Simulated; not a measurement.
# AuB, r2SCAN: a self-consistent calculation at fixed positions

Program: an electronic-structure code (development build), plane waves with its own PAW datasets. The cell is a known structure type with other elements put in, at an estimated volume, with no exact symmetry. It was generated, and needn't be a real material.

## Input

Lengths are in Å, energies in eV and positions fractional. Keys for the starting density, mixing and convergence are left out.

```yaml
crystal:
  lattice:
    - [2.90558132, -0.00172364, -0.00151792]
    - [-0.00172364, 2.90649407, 2.596e-05]
    - [-0.00151792, 2.596e-05, 2.90915542]
  atoms:
    - { symbol: Au, position: [0.033104, 0.025797, 0.025547] }
    - { symbol: B, position: [0.489488, 0.468083, 0.454505] }
kpoints:
  mp_grid: { grid: [6, 6, 6], shift: [0.5, 0.0, 0.0] }
magnetization:
  spin_polarized: false
scf:
  occupations: { method: fermi_dirac }
  lower_state_search: "off"
hamiltonian:
  pseudopotentials: { kind: paw }
  xc: r2scan
basis:
  ecutwfc: 500
```

## Result

- Free energy: -13317.2478 eV per cell, -6658.6239 eV per atom (its zero depends on the PAW datasets)
- Energy extrapolated to zero smearing: -13317.2361 eV per cell
- Valence electrons: 22
- k-points at the start of the run: 108
- Spin: not polarised

Electrons near each atom are the smooth valence density's integral over a sphere (radii in Å: Au 1.40, B 1.15). The spheres may overlap, only waves up to 11 Å⁻¹ are summed, and the values aren't ionic charges.

| Atom | Electrons |
|---|---|
| Au 1 | 18.07 |
| B 2 | 2.51 |

Long-wave Fourier components of the smooth valence density, as its integral over the cell times exp(-iG·r), in electrons:

| h k l | d, Å | Re | Im |
|---|---|---|---|
| 0 0 1 | 2.909 | 10.0 | -2.18 |
| 0 1 0 | 2.906 | 10.0 | -2.09 |
| 1 0 0 | 2.906 | 9.90 | -2.44 |
| 1 0 -1 | 2.057 | 7.81 | -0.44 |
| 0 1 1 | 2.056 | 7.37 | -2.18 |
| 0 1 -1 | 2.056 | 7.82 | -0.05 |
| 1 -1 0 | 2.056 | 7.81 | -0.40 |
| 1 0 1 | 2.055 | 7.27 | -2.55 |
| 1 1 0 | 2.054 | 7.27 | -2.59 |
| 1 -1 -1 | 1.680 | 4.86 | 0.62 |
| 1 -1 1 | 1.679 | 4.77 | -1.04 |
| 1 1 -1 | 1.678 | 4.76 | -1.04 |
| 1 1 1 | 1.677 | 4.23 | -2.56 |
| 0 0 2 | 1.455 | 3.27 | -1.08 |

This state isn't known to be the ground state.
